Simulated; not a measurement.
# Zn2Sr2, a composed functional: a self-consistent calculation at fixed positions

Program: an electronic-structure code (development build), plane waves with its own PAW datasets. The cell is a known structure type with other elements put in, then strained and with its atoms displaced. It was generated, and needn't be a real material.

## Input

Lengths are in Å, energies in eV and positions fractional. Keys for the starting density, mixing and convergence are left out.

```yaml
crystal:
  lattice:
    - [4.28707, -0.033086, -0.06737]
    - [2.183854, -5.459579, -0.052722]
    - [0.062402, -0.01447, -4.290259]
  atoms:
    - { symbol: Zn, position: [0.38638, 0.172441, 0.742804] }
    - { symbol: Zn, position: [0.565264, 0.842524, 0.264775] }
    - { symbol: Sr, position: [0.126569, 0.732652, 0.780116] }
    - { symbol: Sr, position: [0.841692, 0.279417, 0.228712] }
kpoints:
  mp_grid: { grid: [5, 4, 4], shift: [0.0, 0.5, 0.0] }
magnetization:
  spin_polarized: false
scf:
  occupations: { method: fermi_dirac }
  lower_state_search: "off"
hamiltonian:
  pseudopotentials: { kind: paw }
  xc:
    exchange: { pbe: { weight: 1.0, kappa: 1.209, mu: 0.1532 } }
    correlation: pbe
basis:
  ecutwfc: 420
```

## Result

- Free energy: -13594.7078 eV per cell, -3398.6770 eV per atom (its zero depends on the PAW datasets)
- Energy extrapolated to zero smearing: -13594.6459 eV per cell
- Valence electrons: 44
- k-points at the start of the run: 40
- Spin: not polarised

Electrons near each atom are the smooth valence density's integral over a sphere (radii in Å: Zn 1.40, Sr 1.40). The spheres may overlap, only waves up to 11 Å⁻¹ are summed, and the values aren't ionic charges.

| Atom | Electrons |
|---|---|
| Zn 1 | 11.26 |
| Zn 2 | 11.26 |
| Sr 3 | 8.15 |
| Sr 4 | 8.15 |

Long-wave Fourier components of the smooth valence density, as its integral over the cell times exp(-iG·r), in electrons:

| h k l | d, Å | Re | Im |
|---|---|---|---|
| 0 1 0 | 5.442 | 8.61 | -0.43 |
| 0 0 1 | 4.289 | 0.69 | -0.02 |
| 1 1 0 | 4.008 | -8.78 | -1.29 |
| 1 0 0 | 3.967 | -8.52 | -1.71 |
| 0 1 1 | 3.379 | 4.30 | -0.36 |
| 0 1 -1 | 3.358 | -6.06 | 0.27 |
| 1 1 1 | 2.974 | -12.2 | -0.73 |
| 1 0 1 | 2.950 | 17.5 | 1.82 |
| 1 1 -1 | 2.885 | 15.7 | 1.75 |
| 1 0 -1 | 2.876 | -13.5 | -2.11 |
| 1 2 0 | 2.790 | -7.89 | -0.22 |
| 1 -1 0 | 2.749 | -6.64 | -0.90 |
| 0 2 0 | 2.721 | -15.5 | 1.32 |
| 1 2 1 | 2.365 | -18.8 | -0.47 |

This state isn't known to be the ground state.
